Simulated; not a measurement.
# Cs4Ge2Ga2N2, r2SCAN0: a self-consistent calculation at fixed positions

Program: an electronic-structure code (development build), plane waves with its own PAW datasets. The cell is a known structure type with other elements put in, at an estimated volume. It was generated, and needn't be a real material.

## Input

Lengths are in Å, energies in eV and positions fractional. Keys for the starting density, mixing and convergence are left out.

```yaml
crystal:
  lattice:
    - [7.351738, 0.0, 0.0]
    - [0.0, 4.269667, 0.0]
    - [-3.055043, 0.0, 8.93833]
  atoms:
    - { symbol: Cs, position: [0.7962, 0.25, 0.0384] }
    - { symbol: Cs, position: [0.2038, 0.75, 0.9616] }
    - { symbol: Cs, position: [0.8108, 0.25, 0.6173] }
    - { symbol: Cs, position: [0.1892, 0.75, 0.3827] }
    - { symbol: Ge, position: [0.3403, 0.25, 0.7034] }
    - { symbol: Ge, position: [0.6597, 0.75, 0.2966] }
    - { symbol: Ga, position: [0.4609, 0.25, 0.2464] }
    - { symbol: Ga, position: [0.5391, 0.75, 0.7536] }
    - { symbol: "N", position: [0.185, 0.25, 0.174] }
    - { symbol: "N", position: [0.815, 0.75, 0.826] }
kpoints:
  mp_grid: { grid: [2, 3, 1], shift: [0, 0, 0] }
magnetization:
  spin_polarized: false
scf:
  occupations: { method: fermi_dirac }
hamiltonian:
  pseudopotentials: { kind: paw }
  xc: r2scan0
basis:
  ecutwfc: 500
```

## Result

The hybrid ran on the mesh above. Its free energy and density were then corrected to a 3×4×2 mesh, by adding the change that an r2SCAN run showed between the two meshes.

- Free energy: -39690.8250 eV per cell, -3969.0825 eV per atom (its zero depends on the PAW datasets)
- Valence electrons: 100
- k-points at the start of the run: 4
- Spin: not polarised

Electrons near each atom are the smooth valence density's integral over a sphere (radii in Å: Cs 1.40, Ge 1.40, Ga 1.40, N 1.02). The spheres may overlap, only waves up to 11 Å⁻¹ are summed, and the values aren't ionic charges.

| Atom | Electrons |
|---|---|
| Cs 1 | 6.74 |
| Cs 2 | 6.74 |
| Cs 3 | 6.73 |
| Cs 4 | 6.73 |
| Ge 5 | 12.77 |
| Ge 6 | 12.77 |
| Ga 7 | 12.28 |
| Ga 8 | 12.28 |
| N 9 | 4.65 |
| N 10 | 4.65 |

Long-wave Fourier components of the smooth valence density, as its integral over the cell times exp(-iG·r), in electrons:

| h k l | d, Å | Re | Im |
|---|---|---|---|
| 0 0 1 | 8.938 | 1.01 | 0.00 |
| 1 0 0 | 6.957 | -23.7 | 0.00 |
| 1 0 -1 | 6.626 | 3.69 | 0.00 |
| 1 0 1 | 4.790 | 6.86 | 0.00 |
| 1 0 -2 | 4.476 | 35.8 | 0.00 |
| 0 0 2 | 4.469 | -35.7 | 0.00 |
| 0 1 1 | 3.853 | -2.88 | 0.00 |
| 0 1 -1 | 3.853 | 2.88 | 0.00 |
| 2 0 -1 | 3.667 | 15.4 | 0.00 |
| 1 1 0 | 3.639 | -14.5 | 0.00 |
| 1 -1 0 | 3.639 | 14.5 | 0.00 |
| 1 1 -1 | 3.589 | -3.20 | 0.00 |
| 1 -1 -1 | 3.589 | 3.20 | 0.00 |
| 2 0 0 | 3.478 | -9.32 | 0.00 |

This state isn't known to be the ground state.
